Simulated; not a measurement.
# GdCdPd, PBE +U: a self-consistent calculation at fixed positions

Program: an electronic-structure code (development build), plane waves with its own PAW datasets. The cell is a known structure type with other elements put in, at an estimated volume. It was generated, and needn't be a real material.

## Input

Lengths are in Å, energies in eV and positions fractional. Keys for the starting density, mixing and convergence are left out.

```yaml
crystal:
  lattice:
    - [0.0, 3.23895287, 3.23895287]
    - [3.23895287, 0.0, 3.23895287]
    - [3.23895287, 3.23895287, 0.0]
  atoms:
    - { symbol: Gd, position: [0.5, 0.5, 0.5] }
    - { symbol: Cd, position: [0.0, 0.0, 0.0] }
    - { symbol: Pd, position: [0.25, 0.25, 0.25] }
kpoints:
  mp_grid: { grid: [5, 5, 5], shift: [0.0, 0.0, 0.0] }
magnetization:
  spin_polarized: true
scf:
  occupations: { method: fermi_dirac }
hamiltonian:
  pseudopotentials: { kind: paw }
  xc: pbe
  hubbard:
    projectors: all-electron-ortho-atomic
    sites:
      - { species: Gd, l: f, u: 4.06, j: 0.97 }
      - { species: Pd, l: d, u: 2.05, j: 0.67 }
basis:
  ecutwfc: 420
```

## Result

- Free energy: -24560.4631 eV per cell, -8186.8210 eV per atom (its zero depends on the PAW datasets)
- Energy extrapolated to zero smearing: -24560.4266 eV per cell
- Valence electrons: 56
- k-points at the start of the run: 10
- Spin: collinear
- Total spin moment of the cell: about 7.3 μB

Electrons near each atom are the smooth valence density's integral over a sphere (radii in Å: Gd 1.40, Cd 1.40, Pd 1.40). The spheres may overlap, only waves up to 11 Å⁻¹ are summed, and the values aren't ionic charges. The spin moments are the program's own, from other spheres that don't overlap.

| Atom | Electrons | Spin moment, μB |
|---|---|---|
| Gd 1 | 15.77 | 7.05 |
| Cd 2 | 18.90 | 0.01 |
| Pd 3 | 17.54 | 0.00 |

Long-wave Fourier components of the smooth valence density, as the integral over the cell of the density times exp(-iG·r), in electrons:

| h k l | d, Å | Re | Im |
|---|---|---|---|
| 0 0 1 | 3.740 | 3.06 | -13.5 |
| 0 1 0 | 3.740 | 3.06 | -13.5 |
| 1 0 0 | 3.740 | 3.06 | -13.5 |
| 1 1 1 | 3.740 | 3.06 | 13.5 |
| 0 1 1 | 3.239 | 12.8 | 0.00 |
| 1 0 1 | 3.239 | 12.8 | 0.00 |
| 1 1 0 | 3.239 | 12.8 | 0.00 |
| 1 2 1 | 2.290 | 27.5 | 0.00 |
| 2 1 1 | 2.290 | 27.5 | 0.00 |
| 0 1 -1 | 2.290 | 27.5 | 0.00 |
| 1 0 -1 | 2.290 | 27.5 | 0.00 |
| 1 1 2 | 2.290 | 27.5 | 0.00 |
| 1 -1 0 | 2.290 | 27.5 | 0.00 |
| 0 1 2 | 1.953 | 2.68 | 7.06 |

This state isn't known to be the ground state.
